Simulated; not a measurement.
# O3PbTi, r2SCAN: a self-consistent calculation at fixed positions

Program: an electronic-structure code (development build), plane waves with its own PAW datasets. The cell is strained, with displaced atoms. It was generated, and needn't be a real material.

## Input

Lengths are in Å, energies in eV and positions fractional. Keys for the starting density, mixing and convergence are left out.

```yaml
crystal:
  lattice:
    - [3.90209076, 0.07028137, -0.01023808]
    - [0.07028137, 4.05669603, 0.01214194]
    - [-0.01084362, 0.01286008, 4.31291444]
  atoms:
    - { symbol: O, position: [0.53233071, 0.0062244, 0.63551759] }
    - { symbol: O, position: [0.00751736, 0.49824213, 0.6031651] }
    - { symbol: O, position: [0.4568622, 0.52043766, 0.14428976] }
    - { symbol: Pb, position: [0.98155967, 0.00127848, 0.00832442] }
    - { symbol: Ti, position: [0.51952381, 0.49874827, 0.53178188] }
kpoints:
  mp_grid: { grid: [5, 5, 4], shift: [0.0, 0.5, 0.5] }
magnetization:
  spin_polarized: false
scf:
  occupations: { method: fermi_dirac }
  lower_state_search: "off"
hamiltonian:
  pseudopotentials: { kind: paw }
  xc: r2scan
basis:
  ecutwfc: 500
```

## Result

- Free energy: -16135.4620 eV per cell, -3227.0924 eV per atom (its zero depends on the PAW datasets)
- Energy extrapolated to zero smearing: -16135.4620 eV per cell
- Valence electrons: 44
- k-points at the start of the run: 50
- Spin: not polarised

Electrons near each atom are the smooth valence density's integral over a sphere (radii in Å: O 0.95, Pb 1.40, Ti 1.40). The spheres may overlap, only waves up to 11 Å⁻¹ are summed, and the values aren't ionic charges.

| Atom | Electrons |
|---|---|
| O 1 | 5.69 |
| O 2 | 5.72 |
| O 3 | 5.75 |
| Pb 4 | 11.78 |
| Ti 5 | 12.04 |

Long-wave Fourier components of the smooth valence density, as the integral over the cell of the density times exp(-iG·r), in electrons:

| h k l | d, Å | Re | Im |
|---|---|---|---|
| 0 0 1 | 4.313 | -3.43 | 4.24 |
| 0 1 0 | 4.055 | -4.29 | 0.25 |
| 1 0 0 | 3.900 | -4.03 | 1.52 |
| 0 1 1 | 2.963 | 12.8 | 2.87 |
| 0 1 -1 | 2.945 | 11.5 | -1.87 |
| 1 0 -1 | 2.900 | 12.2 | -2.18 |
| 1 0 1 | 2.885 | 8.93 | -0.15 |
| 1 1 0 | 2.862 | 9.55 | 1.79 |
| 1 -1 0 | 2.763 | 8.85 | 2.57 |
| 1 1 1 | 2.385 | 7.46 | -6.29 |
| 1 1 -1 | 2.384 | 7.82 | 8.06 |
| 1 -1 -1 | 2.335 | 6.55 | 8.58 |
| 1 -1 1 | 2.318 | 7.96 | -5.09 |
| 0 0 2 | 2.156 | 9.29 | -12.4 |

This state isn't known to be the ground state.
